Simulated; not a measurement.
# Co2Re4H2, r2SCAN: a self-consistent calculation at fixed positions

Program: an electronic-structure code (development build), plane waves with its own PAW datasets. The cell is a known structure type with other elements put in, at an estimated volume. It was generated, and needn't be a real material.

## Input

Lengths are in Å, energies in eV and positions fractional. Keys for the starting density, mixing and convergence are left out.

```yaml
crystal:
  lattice:
    - [1.749408, 3.030061, 0.0]
    - [-1.749408, 3.030061, 0.0]
    - [0.0, 0.0, 10.225727]
  atoms:
    - { symbol: Co, position: [0.0, 0.0, 0.5] }
    - { symbol: Co, position: [0.0, 0.0, 0.0] }
    - { symbol: Re, position: [0.6667, 0.6666, 0.3805] }
    - { symbol: Re, position: [0.3334, 0.3333, 0.8805] }
    - { symbol: Re, position: [0.6667, 0.6666, 0.1195] }
    - { symbol: Re, position: [0.3333, 0.3333, 0.6195] }
    - { symbol: H, position: [0.6667, 0.6666, 0.25] }
    - { symbol: H, position: [0.3334, 0.3333, 0.75] }
kpoints:
  mp_grid: { grid: [6, 6, 2], shift: [0.0, 0.0, 0.5] }
magnetization:
  spin_polarized: false
scf:
  occupations: { method: fermi_dirac }
  lower_state_search: "off"
hamiltonian:
  pseudopotentials: { kind: paw }
  xc: r2scan
basis:
  ecutwfc: 500
```

## Result

- Free energy: -53802.4265 eV per cell, -6725.3033 eV per atom (its zero depends on the PAW datasets)
- Energy extrapolated to zero smearing: -53802.3137 eV per cell
- Valence electrons: 96
- k-points at the start of the run: 36
- Spin: not polarised

Electrons near each atom are the smooth valence density's integral over a sphere (radii in Å: Co 1.39, Re 1.40, H 0.66). The spheres may overlap, only waves up to 11 Å⁻¹ are summed, and the values aren't ionic charges.

| Atom | Electrons |
|---|---|
| Co 1 | 17.79 |
| Co 2 | 17.79 |
| Re 3 | 13.99 |
| Re 4 | 13.99 |
| Re 5 | 13.99 |
| Re 6 | 13.99 |
| H 7 | 1.42 |
| H 8 | 1.42 |

Long-wave Fourier components of the smooth valence density, as its integral over the cell times exp(-iG·r), in electrons:

| h k l | d, Å | Re | Im |
|---|---|---|---|
| 0 0 2 | 5.113 | 31.8 | 0.00 |
| 1 0 0 | 3.030 | 8.22 | 0.00 |
| 0 1 0 | 3.030 | 8.22 | -0.01 |
| 1 1 0 | 3.030 | 8.22 | 0.00 |
| 0 1 1 | 2.905 | 19.9 | 0.01 |
| 0 1 -1 | 2.905 | -19.9 | -0.01 |
| 1 0 1 | 2.905 | 19.9 | 0.00 |
| 1 0 -1 | 2.905 | -19.9 | 0.01 |
| 1 1 1 | 2.905 | -19.9 | 0.00 |
| 1 1 -1 | 2.905 | 19.9 | 0.00 |
| 1 0 2 | 2.607 | 22.9 | 0.00 |
| 1 0 -2 | 2.607 | 22.9 | 0.00 |
| 0 1 2 | 2.607 | 22.9 | 0.00 |
| 0 1 -2 | 2.607 | 22.9 | 0.00 |

This state isn't known to be the ground state.
